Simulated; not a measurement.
# AuI4BrPd, PBE: a self-consistent calculation at fixed positions

Program: an electronic-structure code (development build), plane waves with its own PAW datasets. The cell is a crystal's, with a point defect. It was generated, and needn't be a real material.

## Input

Lengths are in Å, energies in eV and positions fractional. Keys for the starting density, mixing and convergence are left out.

```yaml
crystal:
  lattice:
    - [7.952352, 0.010665, -0.039087]
    - [0.055774, 6.950861, -0.02635]
    - [-0.838686, -1.579147, 4.926559]
  atoms:
    - { symbol: Au, position: [0.000306, 0.998818, 0.002038] }
    - { symbol: I, position: [0.140017, 0.26652, 0.806119] }
    - { symbol: I, position: [0.869047, 0.709381, 0.186279] }
    - { symbol: I, position: [0.493092, 0.507451, 0.477289] }
    - { symbol: I, position: [0.678738, 0.151421, 0.873727] }
    - { symbol: Br, position: [0.321963, 0.849662, 0.11516] }
    - { symbol: Pd, position: [0.494625, 0.499054, 0.00598] }
kpoints:
  mp_grid: { grid: [3, 3, 4], shift: [0.5, 0.0, 0.5] }
magnetization:
  spin_polarized: false
scf:
  occupations: { method: fermi_dirac }
  lower_state_search: "off"
hamiltonian:
  pseudopotentials: { kind: paw }
  xc: pbe
basis:
  ecutwfc: 420
```

## Result

- Free energy: -52956.7570 eV per cell, -7565.2510 eV per atom (its zero depends on the PAW datasets)
- Energy extrapolated to zero smearing: -52956.6226 eV per cell
- Valence electrons: 112
- k-points at the start of the run: 18
- Spin: not polarised

Electrons near each atom are the smooth valence density's integral over a sphere (radii in Å: Au 1.40, I 1.40, Br 1.40, Pd 1.40). The spheres may overlap, only waves up to 11 Å⁻¹ are summed, and the values aren't ionic charges.

| Atom | Electrons |
|---|---|
| Au 1 | 17.67 |
| I 2 | 14.99 |
| I 3 | 14.98 |
| I 4 | 15.11 |
| I 5 | 14.98 |
| Br 6 | 5.94 |
| Pd 7 | 17.15 |

Long-wave Fourier components of the smooth valence density, as its integral over the cell times exp(-iG·r), in electrons:

| h k l | d, Å | Re | Im |
|---|---|---|---|
| 1 0 0 | 7.836 | -3.66 | 6.59 |
| 0 1 0 | 6.611 | -7.42 | -7.12 |
| 1 -1 0 | 5.166 | 43.2 | 1.19 |
| 1 1 0 | 4.947 | 29.8 | 7.04 |
| 0 0 1 | 4.916 | 40.4 | 3.90 |
| 0 1 -1 | 4.701 | -15.3 | -12.6 |
| 1 0 -1 | 4.526 | 7.36 | 6.24 |
| 1 1 -1 | 4.288 | 12.3 | 4.67 |
| 2 0 0 | 3.918 | 26.4 | -4.15 |
| 1 0 1 | 3.878 | 19.9 | 4.39 |
| 1 -1 1 | 3.816 | -9.43 | -7.17 |
| 0 1 1 | 3.466 | 44.9 | 2.30 |
| 2 -1 0 | 3.437 | 15.3 | -12.7 |
| 2 0 -1 | 3.355 | -21.3 | 3.29 |

This state isn't known to be the ground state.
